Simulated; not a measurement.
# PaNa3F8, r2SCAN: a self-consistent calculation at fixed positions

Program: an electronic-structure code (development build), plane waves with its own PAW datasets. The cell is strained, with displaced atoms. It was generated, and needn't be a real material.

## Input

Lengths are in Å, energies in eV and positions fractional. Keys for the starting density, mixing and convergence are left out.

```yaml
crystal:
  lattice:
    - [-0.035359, 5.5119, -0.076298]
    - [5.547677, -0.035359, -0.077294]
    - [2.83334, 2.814457, -5.494978]
  atoms:
    - { symbol: Pa, position: [0.002143, 0.001274, 0.998662] }
    - { symbol: Na, position: [0.753343, 0.25076, 0.503611] }
    - { symbol: Na, position: [0.24738, 0.746125, 0.498287] }
    - { symbol: F, position: [0.341774, 0.351739, 0.775761] }
    - { symbol: F, position: [0.357882, 0.885494, 0.773354] }
    - { symbol: F, position: [0.88506, 0.882527, 0.774953] }
    - { symbol: F, position: [0.874858, 0.349528, 0.779439] }
    - { symbol: F, position: [0.6578, 0.121954, 0.221254] }
    - { symbol: F, position: [0.647951, 0.648166, 0.224788] }
    - { symbol: F, position: [0.115813, 0.652333, 0.227804] }
    - { symbol: F, position: [0.121089, 0.132181, 0.222552] }
    - { symbol: Na, position: [0.502187, 0.496095, 0.999652] }
kpoints:
  mp_grid: { grid: [4, 4, 4], shift: [0.5, 0.5, 0.0] }
magnetization:
  spin_polarized: false
scf:
  occupations: { method: gaussian, width: 0.0392 }
  lower_state_search: "off"
hamiltonian:
  pseudopotentials: { kind: paw }
  xc: r2scan
total_charge: 1
basis:
  ecutwfc: 500
```

## Result

- Free energy: -24622.6642 eV per cell, -2051.8887 eV per atom (its zero depends on the PAW datasets)
- Energy extrapolated to zero smearing: -24622.6575 eV per cell
- Valence electrons: 95
- k-points at the start of the run: 32
- Spin: not polarised

Electrons near each atom are the smooth valence density's integral over a sphere (radii in Å: Pa 1.40, Na 1.40, F 0.96). The spheres may overlap, only waves up to 11 Å⁻¹ are summed, and the values aren't ionic charges.

| Atom | Electrons |
|---|---|
| Pa 1 | 9.69 |
| Na 2 | 8.25 |
| Na 3 | 8.23 |
| F 4 | 6.72 |
| F 5 | 6.69 |
| F 6 | 6.69 |
| F 7 | 6.69 |
| F 8 | 6.69 |
| F 9 | 6.70 |
| F 10 | 6.69 |
| F 11 | 6.68 |
| Na 12 | 8.29 |

Long-wave Fourier components of the smooth valence density, as its integral over the cell times exp(-iG·r), in electrons:

| h k l | d, Å | Re | Im |
|---|---|---|---|
| 0 0 1 | 5.415 | 9.43 | 0.19 |
| 0 1 1 | 4.994 | 4.60 | -0.13 |
| 1 0 1 | 4.968 | 4.00 | 0.07 |
| 0 1 0 | 4.880 | 3.61 | -0.86 |
| 1 0 0 | 4.856 | 4.61 | 0.22 |
| 1 -1 0 | 3.935 | -0.23 | 0.47 |
| 1 1 1 | 3.883 | -0.32 | -0.37 |
| 1 1 2 | 3.217 | 26.1 | 0.10 |
| 1 -1 -1 | 3.183 | 25.5 | -0.12 |
| 1 -1 1 | 3.183 | 25.8 | -0.42 |
| 1 1 0 | 3.098 | 24.9 | -0.14 |
| 0 1 2 | 3.066 | -4.66 | -0.45 |
| 1 0 2 | 3.059 | -3.56 | 0.39 |
| 0 1 -1 | 2.987 | -4.18 | -1.25 |

This state isn't known to be the ground state.
